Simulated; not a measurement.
# Ho4Ge8Ir4, PBEsol: a self-consistent calculation at fixed positions

Program: an electronic-structure code (development build), plane waves with its own PAW datasets. The cell is disordered. It was generated, and needn't be a real material.

## Input

Lengths are in Å, energies in eV and positions fractional. Keys for the starting density, mixing and convergence are left out.

```yaml
crystal:
  lattice:
    - [6.985681, 0.656534, -0.718972]
    - [0.453042, 6.337792, -1.288513]
    - [0.595865, 1.524132, 6.548066]
  atoms:
    - { symbol: Ho, position: [0.882094, 0.099436, 0.276878] }
    - { symbol: Ho, position: [0.560658, 0.184846, 0.629615] }
    - { symbol: Ge, position: [0.460594, 0.788523, 0.706185] }
    - { symbol: Ge, position: [0.381549, 0.454192, 0.940158] }
    - { symbol: Ge, position: [0.741285, 0.788789, 0.506398] }
    - { symbol: Ge, position: [0.459129, 0.230117, 0.226394] }
    - { symbol: Ho, position: [0.934223, 0.793325, 0.868122] }
    - { symbol: Ho, position: [0.096542, 0.237454, 0.660213] }
    - { symbol: Ge, position: [0.206094, 0.653352, 0.194823] }
    - { symbol: Ge, position: [0.585817, 0.717821, 0.036627] }
    - { symbol: Ge, position: [0.193576, 0.682984, 0.549325] }
    - { symbol: Ge, position: [0.279439, 0.977939, 0.362713] }
    - { symbol: Ir, position: [0.270997, 0.96481, 0.991728] }
    - { symbol: Ir, position: [0.522698, 0.563281, 0.371232] }
    - { symbol: Ir, position: [0.880995, 0.553124, 0.236308] }
    - { symbol: Ir, position: [0.770134, 0.373463, 0.926117] }
kpoints:
  mp_grid: { grid: [3, 3, 3], shift: [0.5, 0.0, 0.0] }
magnetization:
  spin_polarized: false
scf:
  occupations: { method: fermi_dirac }
  lower_state_search: "off"
hamiltonian:
  pseudopotentials: { kind: paw }
  xc: pbesol
basis:
  ecutwfc: 420
```

## Result

- Free energy: -126047.5312 eV per cell, -7877.9707 eV per atom (its zero depends on the PAW datasets)
- Energy extrapolated to zero smearing: -126046.1839 eV per cell
- Valence electrons: 264
- k-points at the start of the run: 14
- Spin: not polarised

Electrons near each atom are the smooth valence density's integral over a sphere (radii in Å: Ho 1.40, Ge 1.40, Ir 1.40). The spheres may overlap, only waves up to 11 Å⁻¹ are summed, and the values aren't ionic charges.

| Atom | Electrons |
|---|---|
| Ho 1 | 19.06 |
| Ho 2 | 19.14 |
| Ge 3 | 13.38 |
| Ge 4 | 13.20 |
| Ge 5 | 13.28 |
| Ge 6 | 13.17 |
| Ho 7 | 19.06 |
| Ho 8 | 19.02 |
| Ge 9 | 13.51 |
| Ge 10 | 13.49 |
| Ge 11 | 13.28 |
| Ge 12 | 13.39 |
| Ir 13 | 16.13 |
| Ir 14 | 16.26 |
| Ir 15 | 16.10 |
| Ir 16 | 15.98 |

Long-wave Fourier components of the smooth valence density, as its integral over the cell times exp(-iG·r), in electrons:

| h k l | d, Å | Re | Im |
|---|---|---|---|
| 1 0 0 | 6.937 | -15.1 | -3.42 |
| 0 0 1 | 6.745 | 0.00 | -9.42 |
| 0 1 0 | 6.373 | -1.68 | 19.1 |
| 1 1 0 | 5.182 | 16.4 | -9.95 |
| 1 0 1 | 4.845 | 7.53 | 1.96 |
| 1 0 -1 | 4.828 | 1.88 | 3.71 |
| 0 1 1 | 4.711 | -9.78 | 15.4 |
| 0 1 -1 | 4.558 | -17.7 | -0.17 |
| 1 -1 0 | 4.321 | 3.23 | -14.6 |
| 1 1 1 | 4.169 | 5.11 | -21.5 |
| 1 1 -1 | 4.052 | 9.56 | 7.82 |
| 1 -1 -1 | 3.672 | 11.1 | -20.0 |
| 1 -1 1 | 3.606 | -3.50 | -15.6 |
| 2 0 0 | 3.469 | 4.30 | 16.9 |

This state isn't known to be the ground state.
